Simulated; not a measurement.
# Li2Gd2N4, PBE: a self-consistent calculation at fixed positions

Program: an electronic-structure code (development build), plane waves with its own PAW datasets. The cell is a known structure type with other elements put in, at an estimated volume. It was generated, and needn't be a real material.

## Input

Lengths are in Å, energies in eV and positions fractional. Keys for the starting density, mixing and convergence are left out.

```yaml
crystal:
  lattice:
    - [0.0, 4.56337946, 0.0]
    - [4.56337946, 0.0, 0.0]
    - [2.28168973, 2.28168973, -5.73896196]
  atoms:
    - { symbol: Li, position: [0.625, 0.375, 0.25] }
    - { symbol: Li, position: [0.375, 0.625, 0.75] }
    - { symbol: Gd, position: [0.875, 0.125, 0.75] }
    - { symbol: Gd, position: [0.125, 0.875, 0.25] }
    - { symbol: "N", position: [0.33425, 0.08425, 0.8315] }
    - { symbol: "N", position: [0.08425, 0.33425, 0.3315] }
    - { symbol: "N", position: [0.66575, 0.91575, 0.1685] }
    - { symbol: "N", position: [0.91575, 0.66575, 0.6685] }
kpoints:
  mp_grid: { grid: [4, 4, 3], shift: [0.0, 0.0, 0.0] }
magnetization:
  spin_polarized: true
scf:
  occupations: { method: fermi_dirac, width: 0.1018 }
hamiltonian:
  pseudopotentials: { kind: paw }
  xc: pbe
basis:
  ecutwfc: 420
```

## Result

- Free energy: -20612.9386 eV per cell, -2576.6173 eV per atom (its zero depends on the PAW datasets)
- Energy extrapolated to zero smearing: -20612.8579 eV per cell
- Valence electrons: 62
- k-points at the start of the run: 17
- Spin: collinear
- Total spin moment of the cell: about 10.4 μB

Electrons near each atom are the smooth valence density's integral over a sphere (radii in Å: Li 1.40, Gd 1.40, N 1.02). The spheres may overlap, only waves up to 11 Å⁻¹ are summed, and the values aren't ionic charges. The spin moments are the program's own, from other spheres that don't overlap.

| Atom | Electrons | Spin moment, μB |
|---|---|---|
| Li 1 | 2.70 | 0.00 |
| Li 2 | 2.70 | 0.00 |
| Gd 3 | 15.97 | 6.62 |
| Gd 4 | 15.97 | 6.62 |
| N 5 | 4.64 | -0.71 |
| N 6 | 4.64 | -0.71 |
| N 7 | 4.64 | -0.71 |
| N 8 | 4.64 | -0.71 |

Long-wave Fourier components of the smooth valence density, as its integral over the cell times exp(-iG·r), in electrons:

| h k l | d, Å | Re | Im |
|---|---|---|---|
| 0 1 0 | 4.240 | 18.7 | 0.00 |
| 0 1 1 | 4.240 | 18.7 | 0.00 |
| 1 0 0 | 4.240 | 18.7 | 0.00 |
| 1 0 1 | 4.240 | -18.7 | 0.00 |
| 0 1 2 | 2.932 | -5.21 | 0.00 |
| 0 1 -1 | 2.932 | -5.21 | 0.00 |
| 1 0 2 | 2.932 | -5.21 | 0.00 |
| 1 0 -1 | 2.932 | 5.21 | 0.00 |
| 0 0 2 | 2.869 | -30.7 | 0.00 |
| 1 1 0 | 2.813 | 12.0 | 0.00 |
| 1 1 2 | 2.813 | -12.0 | 0.00 |
| 1 -1 1 | 2.813 | -12.0 | 0.00 |
| 1 -1 -1 | 2.813 | 12.0 | 0.00 |
| 0 2 1 | 2.282 | 28.9 | 0.00 |

This state isn't known to be the ground state.
